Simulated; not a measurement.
# Lu6Sb2Fe, PBE: a self-consistent calculation at fixed positions

Program: an electronic-structure code (development build), plane waves with its own PAW datasets. The cell is strained, with displaced atoms. It was generated, and needn't be a real material.

## Input

Lengths are in Å, energies in eV and positions fractional. Keys for the starting density, mixing and convergence are left out.

```yaml
crystal:
  lattice:
    - [7.999844, -0.007842, -0.127808]
    - [-4.006713, 7.117361, 0.081123]
    - [-0.065834, 0.010241, 4.148186]
  atoms:
    - { symbol: Lu, position: [0.611385, 0.003421, 0.496968] }
    - { symbol: Lu, position: [0.390882, 0.392063, 0.495317] }
    - { symbol: Lu, position: [0.001428, 0.609259, 0.508913] }
    - { symbol: Sb, position: [0.341951, 0.662584, 0.009267] }
    - { symbol: Sb, position: [0.659825, 0.324495, 0.006176] }
    - { symbol: Lu, position: [0.251064, 0.011586, 0.008765] }
    - { symbol: Lu, position: [0.761327, 0.776039, 0.004195] }
    - { symbol: Lu, position: [0.990328, 0.227181, 0.000814] }
    - { symbol: Fe, position: [0.004343, 0.000381, 0.490168] }
kpoints:
  mp_grid: { grid: [3, 3, 4], shift: [0.0, 0.5, 0.5] }
magnetization:
  spin_polarized: false
scf:
  occupations: { method: fermi_dirac }
  lower_state_search: "off"
hamiltonian:
  pseudopotentials: { kind: paw }
  xc: pbe
basis:
  ecutwfc: 420
```

## Result

- Free energy: -105848.6029 eV per cell, -11760.9559 eV per atom (its zero depends on the PAW datasets)
- Energy extrapolated to zero smearing: -105848.4705 eV per cell
- Valence electrons: 196
- k-points at the start of the run: 18
- Spin: not polarised

Electrons near each atom are the smooth valence density's integral over a sphere (radii in Å: Lu 1.40, Sb 1.40, Fe 1.40). The spheres may overlap, only waves up to 11 Å⁻¹ are summed, and the values aren't ionic charges.

| Atom | Electrons |
|---|---|
| Lu 1 | 22.80 |
| Lu 2 | 22.78 |
| Lu 3 | 22.73 |
| Sb 4 | 13.25 |
| Sb 5 | 13.26 |
| Lu 6 | 22.89 |
| Lu 7 | 22.91 |
| Lu 8 | 22.91 |
| Fe 9 | 15.62 |

Long-wave Fourier components of the smooth valence density, as its integral over the cell times exp(-iG·r), in electrons:

| h k l | d, Å | Re | Im |
|---|---|---|---|
| 0 1 0 | 7.113 | 19.3 | -2.68 |
| 1 -1 0 | 6.976 | 16.0 | 2.51 |
| 1 0 0 | 6.966 | 12.6 | 1.06 |
| 0 0 1 | 4.147 | 8.92 | -3.52 |
| 1 -2 0 | 4.082 | -3.55 | 7.21 |
| 1 1 0 | 4.076 | -7.71 | 11.0 |
| 2 -1 0 | 3.998 | -11.7 | -7.66 |
| 1 -1 -1 | 3.613 | 9.71 | 4.36 |
| 1 0 -1 | 3.603 | 7.41 | 0.12 |
| 0 1 1 | 3.590 | 11.8 | -3.70 |
| 0 1 -1 | 3.575 | 12.9 | 0.66 |
| 0 2 0 | 3.557 | 11.0 | -3.80 |
| 1 0 1 | 3.524 | 5.74 | 2.86 |
| 1 -1 1 | 3.518 | 9.99 | 0.33 |

This state isn't known to be the ground state.
